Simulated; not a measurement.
# C2Tm, a composed functional: a self-consistent calculation at fixed positions

Program: an electronic-structure code (development build), plane waves with its own PAW datasets. The cell is a known structure type with other elements put in, at an estimated volume. It was generated, and needn't be a real material.

## Input

Lengths are in Å, energies in eV and positions fractional. Keys for the starting density, mixing and convergence are left out.

```yaml
crystal:
  lattice:
    - [3.391894, 0.0, 0.0]
    - [-1.695947, 2.93747, 0.0]
    - [0.0, 0.0, 3.671545]
  atoms:
    - { symbol: C, position: [0.3333, 0.6667, 0.5] }
    - { symbol: C, position: [0.6666, 0.3333, 0.5] }
    - { symbol: Tm, position: [0.0, 0.0, 0.0] }
kpoints:
  mp_grid: { grid: [6, 6, 5], shift: [0.0, 0.0, 0.5] }
magnetization:
  spin_polarized: false
scf:
  occupations: { method: fermi_dirac }
  lower_state_search: standard
hamiltonian:
  pseudopotentials: { kind: paw }
  xc: { exchange: r2scan, correlation: pbe }
basis:
  ecutwfc: 500
```

## Result

- Free energy: -13420.7291 eV per cell, -4473.5764 eV per atom (its zero depends on the PAW datasets)
- Energy extrapolated to zero smearing: -13420.6073 eV per cell
- Valence electrons: 31
- k-points at the start of the run: 39
- Spin: not polarised

Electrons near each atom are the smooth valence density's integral over a sphere (radii in Å: C 1.06, Tm 1.40). The spheres may overlap, only waves up to 11 Å⁻¹ are summed, and the values aren't ionic charges.

| Atom | Electrons |
|---|---|
| C 1 | 3.50 |
| C 2 | 3.50 |
| Tm 3 | 20.95 |

Long-wave Fourier components of the smooth valence density, as its integral over the cell times exp(-iG·r), in electrons:

| h k l | d, Å | Re | Im |
|---|---|---|---|
| 0 0 1 | 3.671 | 12.1 | 0.00 |
| 0 1 0 | 2.938 | 13.3 | 0.00 |
| 1 0 0 | 2.938 | 13.3 | 0.00 |
| 1 -1 0 | 2.938 | 13.3 | 0.00 |
| 0 1 1 | 2.294 | 14.7 | 0.00 |
| 0 1 -1 | 2.294 | 14.7 | 0.00 |
| 1 0 1 | 2.294 | 14.7 | 0.00 |
| 1 0 -1 | 2.294 | 14.7 | 0.00 |
| 1 -1 1 | 2.294 | 14.7 | 0.00 |
| 1 -1 -1 | 2.294 | 14.7 | 0.00 |
| 0 0 2 | 1.836 | 11.9 | 0.00 |
| 1 1 0 | 1.696 | 11.1 | 0.00 |
| 1 -2 0 | 1.696 | 11.1 | 0.00 |
| 2 -1 0 | 1.696 | 11.1 | 0.00 |

This state isn't known to be the ground state.
